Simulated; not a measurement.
# Br6H4, r2SCAN: a self-consistent calculation at fixed positions

Program: an electronic-structure code (development build), plane waves with its own PAW datasets. The cell is a known structure type with other elements put in, then strained and with its atoms displaced. It was generated, and needn't be a real material.

## Input

Lengths are in Å, energies in eV and positions fractional. Keys for the starting density, mixing and convergence are left out.

```yaml
crystal:
  lattice:
    - [6.36914, -0.044827, 0.039099]
    - [-3.223391, 5.492158, -0.008906]
    - [0.044297, 0.013924, 7.180242]
  atoms:
    - { symbol: Br, position: [0.70268, 0.647821, 0.015107] }
    - { symbol: Br, position: [0.043097, 0.6869, 0.488618] }
    - { symbol: Br, position: [0.382171, 0.072629, 0.008785] }
    - { symbol: Br, position: [0.313507, 0.364956, 0.490352] }
    - { symbol: Br, position: [0.929159, 0.299416, 0.998351] }
    - { symbol: Br, position: [0.618632, 0.93696, 0.501484] }
    - { symbol: H, position: [0.65948, 0.33109, 0.083833] }
    - { symbol: H, position: [0.33395, 0.683765, 0.596988] }
    - { symbol: H, position: [0.676347, 0.334954, 0.2137] }
    - { symbol: H, position: [0.328911, 0.667667, 0.744908] }
kpoints:
  mp_grid: { grid: [4, 4, 3], shift: [0.5, 0.5, 0.5] }
magnetization:
  spin_polarized: false
scf:
  occupations: { method: gaussian, width: 0.0118 }
  lower_state_search: "off"
hamiltonian:
  pseudopotentials: { kind: paw }
  xc: r2scan
basis:
  ecutwfc: 500
```

## Result

- Free energy: -16813.3294 eV per cell, -1681.3329 eV per atom (its zero depends on the PAW datasets)
- Energy extrapolated to zero smearing: -16813.3286 eV per cell
- Valence electrons: 46
- k-points at the start of the run: 24
- Spin: not polarised

Electrons near each atom are the smooth valence density's integral over a sphere (radii in Å: Br 1.40, H 0.66). The spheres may overlap, only waves up to 11 Å⁻¹ are summed, and the values aren't ionic charges.

| Atom | Electrons |
|---|---|
| Br 1 | 5.88 |
| Br 2 | 5.85 |
| Br 3 | 5.92 |
| Br 4 | 5.84 |
| Br 5 | 5.88 |
| Br 6 | 5.88 |
| H 7 | 0.68 |
| H 8 | 0.59 |
| H 9 | 0.52 |
| H 10 | 0.47 |

Long-wave Fourier components of the smooth valence density, as its integral over the cell times exp(-iG·r), in electrons:

| h k l | d, Å | Re | Im |
|---|---|---|---|
| 0 0 1 | 7.180 | 0.17 | -1.48 |
| 1 -1 0 | 5.538 | -2.67 | -0.60 |
| 1 0 0 | 5.470 | -3.04 | 1.05 |
| 0 1 0 | 5.469 | -2.25 | -0.11 |
| 1 -1 1 | 4.404 | -2.51 | -6.16 |
| 1 0 1 | 4.378 | 1.67 | 6.85 |
| 1 -1 -1 | 4.367 | 2.21 | -5.10 |
| 0 1 1 | 4.359 | -1.04 | -6.08 |
| 0 1 -1 | 4.342 | 1.81 | -6.77 |
| 1 0 -1 | 4.325 | -1.58 | 6.66 |
| 0 0 2 | 3.590 | 21.3 | -1.83 |
| 2 -1 0 | 3.184 | -5.29 | -0.67 |
| 1 -2 0 | 3.184 | -5.90 | 0.01 |
| 1 1 0 | 3.145 | -6.64 | 0.40 |

This state isn't known to be the ground state.
